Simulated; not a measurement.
# Ce2Pt2Si4, r2SCAN: a self-consistent calculation at fixed positions

Program: an electronic-structure code (development build), plane waves with its own PAW datasets. The cell is strained, with displaced atoms. It was generated, and needn't be a real material.

## Input

Lengths are in Å, energies in eV and positions fractional. Keys for the starting density, mixing and convergence are left out.

```yaml
crystal:
  lattice:
    - [4.426857, 0.006504, 0.0717]
    - [2.200749, -9.000048, 0.260303]
    - [-0.070864, 0.113797, -3.943414]
  atoms:
    - { symbol: Ce, position: [0.080333, 0.783194, 0.739158] }
    - { symbol: Ce, position: [0.899064, 0.201472, 0.244333] }
    - { symbol: Pt, position: [0.318317, 0.365209, 0.769277] }
    - { symbol: Pt, position: [0.670507, 0.637252, 0.238774] }
    - { symbol: Si, position: [0.769169, 0.502457, 0.746025] }
    - { symbol: Si, position: [0.23915, 0.494659, 0.246354] }
    - { symbol: Si, position: [0.484287, 0.090593, 0.789942] }
    - { symbol: Si, position: [0.544677, 0.903776, 0.232252] }
kpoints:
  mp_grid: { grid: [4, 2, 5], shift: [0.0, 0.5, 0.5] }
magnetization:
  spin_polarized: false
scf:
  occupations: { method: fermi_dirac }
  lower_state_search: standard
hamiltonian:
  pseudopotentials: { kind: paw }
  xc: r2scan
basis:
  ecutwfc: 500
```

## Result

- Free energy: -40815.9854 eV per cell, -5101.9982 eV per atom (its zero depends on the PAW datasets)
- Energy extrapolated to zero smearing: -40815.8120 eV per cell
- Valence electrons: 76
- k-points at the start of the run: 20
- Spin: not polarised

Electrons near each atom are the smooth valence density's integral over a sphere (radii in Å: Ce 1.40, Pt 1.40, Si 1.40). The spheres may overlap, only waves up to 11 Å⁻¹ are summed, and the values aren't ionic charges.

| Atom | Electrons |
|---|---|
| Ce 1 | 9.28 |
| Ce 2 | 9.27 |
| Pt 3 | 17.46 |
| Pt 4 | 17.46 |
| Si 5 | 3.86 |
| Si 6 | 3.95 |
| Si 7 | 3.39 |
| Si 8 | 3.42 |

Long-wave Fourier components of the smooth valence density, as its integral over the cell times exp(-iG·r), in electrons:

| h k l | d, Å | Re | Im |
|---|---|---|---|
| 0 1 0 | 8.993 | -18.0 | 0.48 |
| 0 2 0 | 4.497 | -10.7 | -1.07 |
| 1 0 0 | 4.301 | -4.21 | 0.76 |
| 1 1 0 | 4.292 | -4.57 | 1.25 |
| 0 0 1 | 3.938 | 3.10 | -0.12 |
| 0 1 -1 | 3.681 | -10.4 | -0.55 |
| 1 -1 0 | 3.567 | 18.2 | 1.25 |
| 1 2 0 | 3.553 | 17.0 | -0.32 |
| 0 1 1 | 3.538 | 8.17 | -1.85 |
| 0 2 -1 | 3.045 | 24.1 | 0.21 |
| 0 3 0 | 2.998 | 9.55 | -1.42 |
| 1 1 -1 | 2.971 | 23.2 | 1.47 |
| 1 0 -1 | 2.934 | -23.3 | -1.36 |
| 0 2 1 | 2.886 | -22.9 | 0.20 |

This state isn't known to be the ground state.
